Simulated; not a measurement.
# O6Pb2TeMg, a composed functional: a self-consistent calculation at fixed positions

Program: an electronic-structure code (development build), plane waves with its own PAW datasets. The cell matches entry 1008899 of the Crystallography Open Database, at 1.011 times its volume per atom.

## Input

Lengths are in Å, energies in eV and positions fractional. Keys for the starting density, mixing and convergence are left out.

```yaml
crystal:
  lattice:
    - [0.0, 4.00654, 4.00654]
    - [4.00654, 0.0, 4.00654]
    - [4.00654, 4.00654, 0.0]
  atoms:
    - { symbol: O, position: [0.7393, 0.2607, 0.2607] }
    - { symbol: O, position: [0.2607, 0.7393, 0.2607] }
    - { symbol: O, position: [0.2607, 0.7393, 0.7393] }
    - { symbol: O, position: [0.7393, 0.2607, 0.7393] }
    - { symbol: O, position: [0.2607, 0.2607, 0.7393] }
    - { symbol: O, position: [0.7393, 0.7393, 0.2607] }
    - { symbol: Pb, position: [0.25, 0.25, 0.25] }
    - { symbol: Pb, position: [0.75, 0.75, 0.75] }
    - { symbol: Te, position: [0.5, 0.5, 0.5] }
    - { symbol: Mg, position: [0.0, 0.0, 0.0] }
kpoints:
  mp_grid: { grid: [4, 4, 4], shift: [0.0, 0.0, 0.0] }
magnetization:
  spin_polarized: false
scf:
  occupations: { method: fermi_dirac }
  lower_state_search: "off"
hamiltonian:
  pseudopotentials: { kind: paw }
  xc: { exchange: { slater: 0.71, rpbe: 0.29 }, correlation: pbesol }
basis:
  ecutwfc: 420
```

## Result

- Free energy: -35359.0839 eV per cell, -3535.9084 eV per atom (its zero depends on the PAW datasets)
- Energy extrapolated to zero smearing: -35359.0839 eV per cell
- Valence electrons: 90
- k-points at the start of the run: 8
- Spin: not polarised

Electrons near each atom are the smooth valence density's integral over a sphere (radii in Å: O 0.95, Pb 1.40, Te 1.40, Mg 1.40). The spheres may overlap, only waves up to 11 Å⁻¹ are summed, and the values aren't ionic charges.

| Atom | Electrons |
|---|---|
| O 1 | 5.69 |
| O 2 | 5.69 |
| O 3 | 5.69 |
| O 4 | 5.69 |
| O 5 | 5.69 |
| O 6 | 5.69 |
| Pb 7 | 11.75 |
| Pb 8 | 11.75 |
| Te 9 | 15.50 |
| Mg 10 | 9.55 |

Long-wave Fourier components of the smooth valence density, as its integral over the cell times exp(-iG·r), in electrons:

| h k l | d, Å | Re | Im |
|---|---|---|---|
| 0 0 1 | 4.626 | -5.95 | 0.00 |
| 0 1 0 | 4.626 | -5.95 | 0.00 |
| 1 0 0 | 4.626 | -5.95 | 0.00 |
| 1 1 1 | 4.626 | -5.95 | 0.00 |
| 0 1 1 | 4.006 | 10.6 | 0.00 |
| 1 0 1 | 4.006 | 10.6 | 0.00 |
| 1 1 0 | 4.006 | 10.6 | 0.00 |
| 0 1 -1 | 2.833 | 21.1 | 0.00 |
| 1 0 -1 | 2.833 | 21.1 | 0.00 |
| 1 1 2 | 2.833 | 21.1 | 0.00 |
| 1 2 1 | 2.833 | 21.1 | 0.00 |
| 1 -1 0 | 2.833 | 21.1 | 0.00 |
| 2 1 1 | 2.833 | 21.1 | 0.00 |
| 0 1 2 | 2.416 | -0.60 | 0.00 |

This state isn't known to be the ground state.
